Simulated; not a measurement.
# P4S2Sc4, PBE: a self-consistent calculation at fixed positions

Program: an electronic-structure code (development build), plane waves with its own PAW datasets. The cell is a known structure type with other elements put in, at an estimated volume. It was generated, and needn't be a real material.

## Input

Lengths are in Å, energies in eV and positions fractional. Keys for the starting density, mixing and convergence are left out.

```yaml
crystal:
  lattice:
    - [1.884497, 3.264041, 0.0]
    - [-1.884497, 3.264041, 0.0]
    - [0.0, 0.0, 13.406079]
  atoms:
    - { symbol: P, position: [0.3333, 0.3334, 0.0661] }
    - { symbol: P, position: [0.6666, 0.6667, 0.5661] }
    - { symbol: P, position: [0.3333, 0.3334, 0.4339] }
    - { symbol: P, position: [0.6667, 0.6667, 0.9339] }
    - { symbol: S, position: [0.0, 0.0, 0.25] }
    - { symbol: S, position: [0.0, 0.0, 0.75] }
    - { symbol: Sc, position: [0.3333, 0.3334, 0.89298] }
    - { symbol: Sc, position: [0.6666, 0.6667, 0.39298] }
    - { symbol: Sc, position: [0.3333, 0.3334, 0.60702] }
    - { symbol: Sc, position: [0.6667, 0.6667, 0.10702] }
kpoints:
  mp_grid: { grid: [6, 6, 2], shift: [0.0, 0.0, 0.5] }
magnetization:
  spin_polarized: false
scf:
  occupations: { method: gaussian, width: 0.2982 }
  lower_state_search: "off"
hamiltonian:
  pseudopotentials: { kind: paw }
  xc: pbe
basis:
  ecutwfc: 420
```

## Result

- Free energy: -13371.0998 eV per cell, -1337.1100 eV per atom (its zero depends on the PAW datasets)
- Energy extrapolated to zero smearing: -13370.9605 eV per cell
- Valence electrons: 76
- k-points at the start of the run: 21
- Spin: not polarised

Electrons near each atom are the smooth valence density's integral over a sphere (radii in Å: P 1.39, S 1.32, Sc 1.40). The spheres may overlap, only waves up to 11 Å⁻¹ are summed, and the values aren't ionic charges.

| Atom | Electrons |
|---|---|
| P 1 | 5.16 |
| P 2 | 5.16 |
| P 3 | 5.16 |
| P 4 | 5.16 |
| S 5 | 5.22 |
| S 6 | 5.22 |
| Sc 7 | 10.38 |
| Sc 8 | 10.38 |
| Sc 9 | 10.38 |
| Sc 10 | 10.38 |

Long-wave Fourier components of the smooth valence density, as its integral over the cell times exp(-iG·r), in electrons:

| h k l | d, Å | Re | Im |
|---|---|---|---|
| 0 0 2 | 6.703 | 9.46 | 0.00 |
| 0 0 4 | 3.352 | -19.6 | 0.00 |
| 0 1 0 | 3.264 | -12.0 | 0.01 |
| 1 1 0 | 3.264 | -12.0 | 0.00 |
| 1 0 0 | 3.264 | -12.0 | 0.00 |
| 0 1 1 | 3.171 | 11.4 | 0.00 |
| 0 1 -1 | 3.171 | -11.4 | 0.00 |
| 1 1 1 | 3.171 | -11.4 | 0.00 |
| 1 1 -1 | 3.171 | 11.4 | 0.00 |
| 1 0 1 | 3.171 | 11.4 | 0.00 |
| 1 0 -1 | 3.171 | -11.4 | 0.00 |
| 0 1 2 | 2.935 | -10.3 | 0.00 |
| 0 1 -2 | 2.935 | -10.3 | 0.00 |
| 1 0 2 | 2.935 | -10.3 | 0.00 |

This state isn't known to be the ground state.
